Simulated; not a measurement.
# Rh3Ho3In3, r2SCAN: a self-consistent calculation at fixed positions

Program: an electronic-structure code (development build), plane waves with its own PAW datasets. The cell is strained, with displaced atoms. It was generated, and needn't be a real material.

## Input

Lengths are in Å, energies in eV and positions fractional. Keys for the starting density, mixing and convergence are left out.

```yaml
crystal:
  lattice:
    - [7.318994, 0.067251, -0.01808]
    - [-3.601256, 6.315565, -0.001581]
    - [-0.009333, -0.006331, 3.773938]
  atoms:
    - { symbol: Rh, position: [0.333844, 0.677008, 0.902133] }
    - { symbol: Rh, position: [0.648974, 0.325483, 0.997402] }
    - { symbol: Ho, position: [0.428558, 0.035329, 0.465037] }
    - { symbol: Ho, position: [0.598743, 0.598462, 0.509413] }
    - { symbol: Ho, position: [0.97075, 0.37152, 0.462229] }
    - { symbol: In, position: [0.789462, 0.008612, 0.964888] }
    - { symbol: In, position: [0.232925, 0.264878, 0.903818] }
    - { symbol: In, position: [0.943976, 0.660292, 0.96445] }
    - { symbol: Rh, position: [0.956366, 0.989636, 0.45889] }
kpoints:
  mp_grid: { grid: [3, 3, 5], shift: [0.0, 0.0, 0.5] }
magnetization:
  spin_polarized: false
scf:
  occupations: { method: fermi_dirac, width: 0.0302 }
  lower_state_search: standard
hamiltonian:
  pseudopotentials: { kind: paw }
  xc: r2scan
basis:
  ecutwfc: 500
```

## Result

- Free energy: -70067.0863 eV per cell, -7785.2318 eV per atom (its zero depends on the PAW datasets)
- Energy extrapolated to zero smearing: -70066.9855 eV per cell
- Valence electrons: 153
- k-points at the start of the run: 23
- Spin: not polarised

Electrons near each atom are the smooth valence density's integral over a sphere (radii in Å: Rh 1.40, Ho 1.40, In 1.40). The spheres may overlap, only waves up to 11 Å⁻¹ are summed, and the values aren't ionic charges.

| Atom | Electrons |
|---|---|
| Rh 1 | 16.31 |
| Rh 2 | 16.68 |
| Ho 3 | 19.03 |
| Ho 4 | 19.12 |
| Ho 5 | 19.18 |
| In 6 | 12.17 |
| In 7 | 11.74 |
| In 8 | 11.85 |
| Rh 9 | 16.85 |

Long-wave Fourier components of the smooth valence density, as its integral over the cell times exp(-iG·r), in electrons:

| h k l | d, Å | Re | Im |
|---|---|---|---|
| 1 0 0 | 6.391 | -1.07 | 13.0 |
| 0 1 0 | 6.348 | -4.24 | -7.97 |
| 1 -1 0 | 6.290 | -0.54 | 3.83 |
| 0 0 1 | 3.774 | -9.99 | 7.32 |
| 1 1 0 | 3.693 | 4.99 | -11.7 |
| 2 -1 0 | 3.659 | 12.0 | 24.5 |
| 1 -2 0 | 3.635 | 9.55 | -8.90 |
| 1 0 -1 | 3.258 | -9.19 | 1.95 |
| 0 1 -1 | 3.249 | -3.87 | 8.86 |
| 1 0 1 | 3.241 | 5.68 | -7.76 |
| 1 -1 -1 | 3.240 | -1.28 | -6.73 |
| 0 1 1 | 3.239 | -15.9 | -5.11 |
| 1 -1 1 | 3.232 | -12.5 | 0.96 |
| 2 0 0 | 3.196 | 18.5 | 15.0 |

This state isn't known to be the ground state.
